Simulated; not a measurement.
# O4Nb5N5, r2SCAN: a self-consistent calculation at fixed positions

Program: an electronic-structure code (development build), plane waves with its own PAW datasets. The system is an isolated atom, molecule or cluster in a periodic box.

## Input

Lengths are in Å, energies in eV and positions fractional. Keys for the starting density, mixing and convergence are left out.

```yaml
crystal:
  lattice:
    - [15.742956, 0.0, 0.0]
    - [0.0, 15.742956, 0.0]
    - [0.0, 0.0, 15.742956]
  atoms:
    - { symbol: O, position: [0.5, 0.5, 0.5] }
    - { symbol: Nb, position: [0.424328779, 0.584264069, 0.54089755] }
    - { symbol: Nb, position: [0.602980457, 0.432272603, 0.519353029] }
    - { symbol: "N", position: [0.360755353, 0.524014652, 0.446231297] }
    - { symbol: O, position: [0.527309236, 0.348008534, 0.560250579] }
    - { symbol: "N", position: [0.633081298, 0.521218009, 0.600561673] }
    - { symbol: Nb, position: [0.452180695, 0.460968592, 0.386567173] }
    - { symbol: O, position: [0.527309236, 0.651991466, 0.560250579] }
    - { symbol: O, position: [0.527851915, 0.54523266, 0.345669623] }
    - { symbol: "N", position: [0.332903438, 0.521218009, 0.600561673] }
    - { symbol: "N", position: [0.394227938, 0.673209474, 0.459688906] }
    - { symbol: Nb, position: [0.602980457, 0.736255534, 0.519353029] }
    - { symbol: Nb, position: [0.302802597, 0.432272603, 0.519353029] }
    - { symbol: "N", position: [0.694405798, 0.369226543, 0.459688906] }
kpoints:
  mp_grid: { grid: [1, 1, 1], shift: [0.0, 0.0, 0.0] }
magnetization:
  spin_polarized: false
scf:
  occupations: { method: fermi_dirac }
  lower_state_search: "off"
hamiltonian:
  pseudopotentials: { kind: paw }
  xc: r2scan
total_charge: -1
basis:
  ecutwfc: 500
```

## Result

- Free energy: -26997.0606 eV per cell, -1928.3615 eV per atom (its zero depends on the PAW datasets)
- Energy extrapolated to zero smearing: -26996.7505 eV per cell
- Valence electrons: 115
- k-points at the start of the run: 1
- Spin: not polarised

Electrons near each atom are the smooth valence density's integral over a sphere (radii in Å: O 0.95, Nb 1.40, N 1.02). The spheres may overlap, only waves up to 11 Å⁻¹ are summed, and the values aren't ionic charges.

| Atom | Electrons |
|---|---|
| O 1 | 5.90 |
| Nb 2 | 12.19 |
| Nb 3 | 12.02 |
| N 4 | 4.95 |
| O 5 | 5.57 |
| N 6 | 4.52 |
| Nb 7 | 11.62 |
| O 8 | 5.72 |
| O 9 | 5.53 |
| N 10 | 4.84 |
| N 11 | 4.53 |
| Nb 12 | 11.13 |
| Nb 13 | 11.39 |
| N 14 | 4.48 |

Long-wave Fourier components of the smooth valence density, as its integral over the cell times exp(-iG·r), in electrons:

| h k l | d, Å | Re | Im |
|---|---|---|---|
| 0 0 1 | 15.743 | -102 | 0.93 |
| 0 1 0 | 15.743 | -86.6 | 10.0 |
| 1 0 0 | 15.743 | -86.0 | -5.59 |
| 0 1 1 | 11.132 | 73.4 | -7.58 |
| 0 1 -1 | 11.132 | 78.4 | -10.6 |
| 1 0 1 | 11.132 | 74.1 | 6.24 |
| 1 0 -1 | 11.132 | 77.6 | 3.48 |
| 1 1 0 | 11.132 | 64.1 | -0.20 |
| 1 -1 0 | 11.132 | 64.1 | 23.3 |
| 1 1 1 | 9.089 | -53.2 | -4.80 |
| 1 1 -1 | 9.089 | -57.9 | 5.43 |
| 1 -1 1 | 9.089 | -56.4 | -23.9 |
| 1 -1 -1 | 9.089 | -54.3 | -19.2 |
| 0 0 2 | 7.872 | 72.4 | -6.70 |

This state isn't known to be the ground state.
